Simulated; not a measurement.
# O4S2Sc4, r2SCAN: a self-consistent calculation at fixed positions

Program: an electronic-structure code (development build), plane waves with its own PAW datasets. The cell is strained, with displaced atoms. It was generated, and needn't be a real material.

## Input

Lengths are in Å, energies in eV and positions fractional. Keys for the starting density, mixing and convergence are left out.

```yaml
crystal:
  lattice:
    - [1.818392, 3.167497, 0.016328]
    - [-1.706624, 3.102968, -0.055709]
    - [0.256232, -0.080872, 12.57165]
  atoms:
    - { symbol: O, position: [0.328398, 0.350473, 0.061245] }
    - { symbol: O, position: [0.65526, 0.661596, 0.565957] }
    - { symbol: O, position: [0.316478, 0.357408, 0.440531] }
    - { symbol: O, position: [0.649826, 0.672329, 0.939753] }
    - { symbol: S, position: [0.992181, 0.965119, 0.240265] }
    - { symbol: S, position: [0.996299, 0.981805, 0.747677] }
    - { symbol: Sc, position: [0.318707, 0.339461, 0.895444] }
    - { symbol: Sc, position: [0.670122, 0.661397, 0.394233] }
    - { symbol: Sc, position: [0.312678, 0.335083, 0.606963] }
    - { symbol: Sc, position: [0.673168, 0.644945, 0.106625] }
kpoints:
  mp_grid: { grid: [6, 6, 2], shift: [0.0, 0.0, 0.5] }
magnetization:
  spin_polarized: false
scf:
  occupations: { method: fermi_dirac }
  lower_state_search: "off"
hamiltonian:
  pseudopotentials: { kind: paw }
  xc: r2scan
basis:
  ecutwfc: 500
```

## Result

- Free energy: -12670.8974 eV per cell, -1267.0897 eV per atom (its zero depends on the PAW datasets)
- Energy extrapolated to zero smearing: -12670.8974 eV per cell
- Valence electrons: 80
- k-points at the start of the run: 36
- Spin: not polarised

Electrons near each atom are the smooth valence density's integral over a sphere (radii in Å: O 0.95, S 1.32, Sc 1.40). The spheres may overlap, only waves up to 11 Å⁻¹ are summed, and the values aren't ionic charges.

| Atom | Electrons |
|---|---|
| O 1 | 5.78 |
| O 2 | 5.78 |
| O 3 | 5.77 |
| O 4 | 5.78 |
| S 5 | 5.49 |
| S 6 | 5.48 |
| Sc 7 | 9.75 |
| Sc 8 | 9.66 |
| Sc 9 | 9.81 |
| Sc 10 | 9.82 |

Long-wave Fourier components of the smooth valence density, as the integral over the cell of the density times exp(-iG·r), in electrons:

| h k l | d, Å | Re | Im |
|---|---|---|---|
| 0 0 1 | 12.563 | 0.40 | 0.17 |
| 0 0 2 | 6.282 | 14.9 | -1.29 |
| 0 0 3 | 4.188 | 0.01 | 0.20 |
| 0 0 4 | 3.141 | -16.9 | 1.33 |
| 1 1 0 | 3.134 | -15.9 | 0.16 |
| 1 0 0 | 3.119 | -15.2 | -0.99 |
| 1 1 -1 | 3.050 | 7.46 | 0.97 |
| 1 0 1 | 3.048 | 7.74 | 0.24 |
| 1 1 1 | 3.030 | -6.00 | -0.70 |
| 0 1 0 | 3.023 | -18.7 | 1.17 |
| 1 0 -1 | 3.006 | -8.48 | 0.16 |
| 0 1 -1 | 2.967 | -7.42 | -0.88 |
| 0 1 1 | 2.911 | 7.14 | 0.59 |
| 1 0 2 | 2.827 | -13.5 | -1.38 |

This state isn't known to be the ground state.
